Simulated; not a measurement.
# BaTiO3, r2SCAN with spin-orbit coupling: a self-consistent calculation at fixed positions

Program: an electronic-structure code (development build), plane waves with its own PAW datasets. The cell matches entry 2100860 of the Crystallography Open Database, at 1.045 times its volume per atom.

## Input

Lengths are in Å, energies in eV and positions fractional. Keys for the starting density, mixing and convergence are left out.

```yaml
crystal:
  lattice:
    - [4.058954, 0.0, 0.0]
    - [0.0, 4.058954, 0.0]
    - [0.0, 0.0, 4.077423]
  atoms:
    - { symbol: Ba, position: [0.0, 0.0, 0.0] }
    - { symbol: Ti, position: [0.5, 0.5, 0.5], spin: 1, spin_axis: [0.0, 0.0, 1.0] }
    - { symbol: O, position: [0.5, 0.5, 0.0] }
    - { symbol: O, position: [0.5, 0.0, 0.5] }
    - { symbol: O, position: [0.0, 0.5, 0.5] }
kpoints:
  mp_grid: { grid: [5, 5, 5], shift: [0.0, 0.0, 0.0] }
magnetization:
  noncollinear: true
  spin_orbit: true
scf:
  occupations: { method: cold, width: 0.1015 }
hamiltonian:
  pseudopotentials: { kind: paw_fr }
  xc: r2scan
basis:
  ecutwfc: 500
```

## Result

- Free energy: -10169.4102 eV per cell, -2033.8820 eV per atom (its zero depends on the PAW datasets)
- Energy extrapolated to zero smearing: -10169.4102 eV per cell
- Valence electrons: 40
- k-points at the start of the run: 18
- Spin: spinor wavefunctions, with every site's spin moment under 0.01 μB

Electrons near each atom are the smooth valence density's integral over a sphere (radii in Å: Ba 1.40, Ti 1.40, O 0.95). The spheres may overlap, only waves up to 11 Å⁻¹ are summed, and the values aren't ionic charges.

| Atom | Electrons |
|---|---|
| Ba 1 | 7.40 |
| Ti 2 | 11.38 |
| O 3 | 5.71 |
| O 4 | 5.71 |
| O 5 | 5.71 |

Long-wave Fourier components of the smooth valence density, as its integral over the cell times exp(-iG·r), in electrons:

| h k l | d, Å | Re | Im |
|---|---|---|---|
| 0 0 1 | 4.077 | -8.52 | 0.00 |
| 0 1 0 | 4.059 | -8.52 | 0.00 |
| 1 0 0 | 4.059 | -8.52 | 0.00 |
| 0 1 1 | 2.877 | 5.60 | 0.00 |
| 0 1 -1 | 2.877 | 5.60 | 0.00 |
| 1 0 1 | 2.877 | 5.60 | 0.00 |
| 1 0 -1 | 2.877 | 5.60 | 0.00 |
| 1 1 0 | 2.870 | 5.58 | 0.00 |
| 1 -1 0 | 2.870 | 5.58 | 0.00 |
| 1 1 1 | 2.347 | 7.29 | 0.00 |
| 1 1 -1 | 2.347 | 7.29 | 0.00 |
| 1 -1 1 | 2.347 | 7.29 | 0.00 |
| 1 -1 -1 | 2.347 | 7.29 | 0.00 |
| 0 0 2 | 2.039 | 15.3 | 0.00 |

This state isn't known to be the ground state.
